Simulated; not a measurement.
# HBi3, r2SCAN: a self-consistent calculation at fixed positions

Program: an electronic-structure code (development build), plane waves with its own PAW datasets. The cell is a crystal's, with a point defect. It was generated, and needn't be a real material.

## Input

Lengths are in Å, energies in eV and positions fractional. Keys for the starting density, mixing and convergence are left out.

```yaml
crystal:
  lattice:
    - [6.361124, 3.72421, 0.072353]
    - [-2.12918, 3.739461, 0.008642]
    - [0.032109, -2.465753, 3.598519]
  atoms:
    - { symbol: H, position: [0.118142, 0.351701, 0.691295] }
    - { symbol: Bi, position: [0.619836, 0.875371, 0.69177] }
    - { symbol: Bi, position: [0.387794, 0.137919, 0.292792] }
    - { symbol: Bi, position: [0.88061, 0.648724, 0.286353] }
kpoints:
  mp_grid: { grid: [3, 5, 5], shift: [0.0, 0.5, 0.5] }
magnetization:
  spin_polarized: false
scf:
  occupations: { method: fermi_dirac }
  lower_state_search: "off"
hamiltonian:
  pseudopotentials: { kind: paw }
  xc: r2scan
basis:
  ecutwfc: 500
```

## Result

- Free energy: -37245.8198 eV per cell, -9311.4550 eV per atom (its zero depends on the PAW datasets)
- Energy extrapolated to zero smearing: -37245.7679 eV per cell
- Valence electrons: 46
- k-points at the start of the run: 38
- Spin: not polarised

Electrons near each atom are the smooth valence density's integral over a sphere (radii in Å: H 0.66, Bi 1.40). The spheres may overlap, only waves up to 11 Å⁻¹ are summed, and the values aren't ionic charges.

| Atom | Electrons |
|---|---|
| H 1 | 0.48 |
| Bi 2 | 13.02 |
| Bi 3 | 12.81 |
| Bi 4 | 12.75 |

Long-wave Fourier components of the smooth valence density, as its integral over the cell times exp(-iG·r), in electrons:

| h k l | d, Å | Re | Im |
|---|---|---|---|
| 1 0 0 | 7.020 | -9.19 | 8.71 |
| 1 0 -1 | 3.706 | 7.90 | 3.81 |
| 0 1 0 | 3.704 | 6.84 | 6.54 |
| 0 1 -1 | 3.691 | 2.66 | -7.46 |
| 0 0 1 | 3.614 | -8.25 | -8.62 |
| 1 1 -1 | 3.517 | 4.55 | -8.80 |
| 2 0 0 | 3.510 | 2.76 | 8.18 |
| 1 -1 0 | 3.492 | 0.81 | -8.25 |
| 1 1 0 | 3.095 | -24.8 | 2.40 |
| 1 -1 1 | 3.064 | -23.9 | -0.32 |
| 2 0 -1 | 3.020 | -24.0 | 0.47 |
| 1 0 1 | 2.876 | -2.04 | -6.05 |
| 2 1 -1 | 2.786 | -6.02 | -3.07 |
| 2 -1 0 | 2.755 | -3.46 | -4.17 |

This state isn't known to be the ground state.
